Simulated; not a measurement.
# Ca2Al4Ge4, a composed functional: a self-consistent calculation at fixed positions

Program: an electronic-structure code (development build), plane waves with its own PAW datasets. The cell is a slab in vacuum. It was generated, and needn't be a real material.

## Input

Lengths are in Å, energies in eV and positions fractional. Keys for the starting density, mixing and convergence are left out.

```yaml
crystal:
  lattice:
    - [4.235223, 0.0, 0.0]
    - [-2.232581, -3.588589, 0.0]
    - [0.0, 0.0, 26.420486]
  atoms:
    - { symbol: Ca, position: [0.088237, 0.097419, 0.232406] }
    - { symbol: Ca, position: [0.145072, 0.195003, 0.509967] }
    - { symbol: Al, position: [0.738677, 0.438766, 0.135758] }
    - { symbol: Al, position: [0.831026, 0.440614, 0.407532] }
    - { symbol: Al, position: [0.371538, 0.711765, 0.063724] }
    - { symbol: Al, position: [0.42754, 0.825759, 0.344302] }
    - { symbol: Ge, position: [0.660724, 0.361406, 0.035008] }
    - { symbol: Ge, position: [0.683478, 0.439035, 0.299978] }
    - { symbol: Ge, position: [0.331823, 0.610546, 0.164757] }
    - { symbol: Ge, position: [0.387858, 0.772628, 0.428838] }
kpoints:
  mp_grid: { grid: [5, 5, 1], shift: [0.5, 0.0, 0.0] }
magnetization:
  spin_polarized: false
scf:
  occupations: { method: methfessel_paxton, width: 0.0266 }
  lower_state_search: "off"
hamiltonian:
  pseudopotentials: { kind: paw }
  xc: { exchange: rpbe, correlation: lda }
basis:
  ecutwfc: 420
```

## Result

- Free energy: -23243.6102 eV per cell, -2324.3610 eV per atom (its zero depends on the PAW datasets)
- Energy extrapolated to zero smearing: -23243.6101 eV per cell
- Valence electrons: 88
- k-points at the start of the run: 13
- Spin: not polarised

Electrons near each atom are the smooth valence density's integral over a sphere (radii in Å: Ca 1.40, Al 1.40, Ge 1.40). The spheres may overlap, only waves up to 11 Å⁻¹ are summed, and the values aren't ionic charges.

| Atom | Electrons |
|---|---|
| Ca 1 | 8.57 |
| Ca 2 | 8.33 |
| Al 3 | 2.20 |
| Al 4 | 2.38 |
| Al 5 | 2.10 |
| Al 6 | 2.27 |
| Ge 7 | 12.98 |
| Ge 8 | 13.08 |
| Ge 9 | 13.32 |
| Ge 10 | 13.52 |

Long-wave Fourier components of the smooth valence density, as its integral over the cell times exp(-iG·r), in electrons:

| h k l | d, Å | Re | Im |
|---|---|---|---|
| 0 0 1 | 26.421 | -4.36 | -50.9 |
| 0 0 2 | 13.210 | 5.04 | -2.00 |
| 0 0 3 | 8.807 | -5.20 | -10.1 |
| 0 0 4 | 6.605 | 13.3 | 1.34 |
| 0 0 5 | 5.284 | 2.85 | -12.7 |
| 0 0 6 | 4.403 | 8.16 | -1.87 |
| 0 0 7 | 3.774 | 15.5 | -18.9 |
| 1 -1 0 | 3.698 | -2.85 | -1.02 |
| 1 -1 1 | 3.663 | -2.12 | -8.33 |
| 1 -1 -1 | 3.663 | -1.69 | -10.3 |
| 1 0 0 | 3.596 | -15.3 | -5.28 |
| 0 1 0 | 3.589 | -17.8 | -3.21 |
| 1 0 1 | 3.563 | -5.59 | 20.5 |
| 1 0 -1 | 3.563 | -0.86 | 2.44 |

This state isn't known to be the ground state.
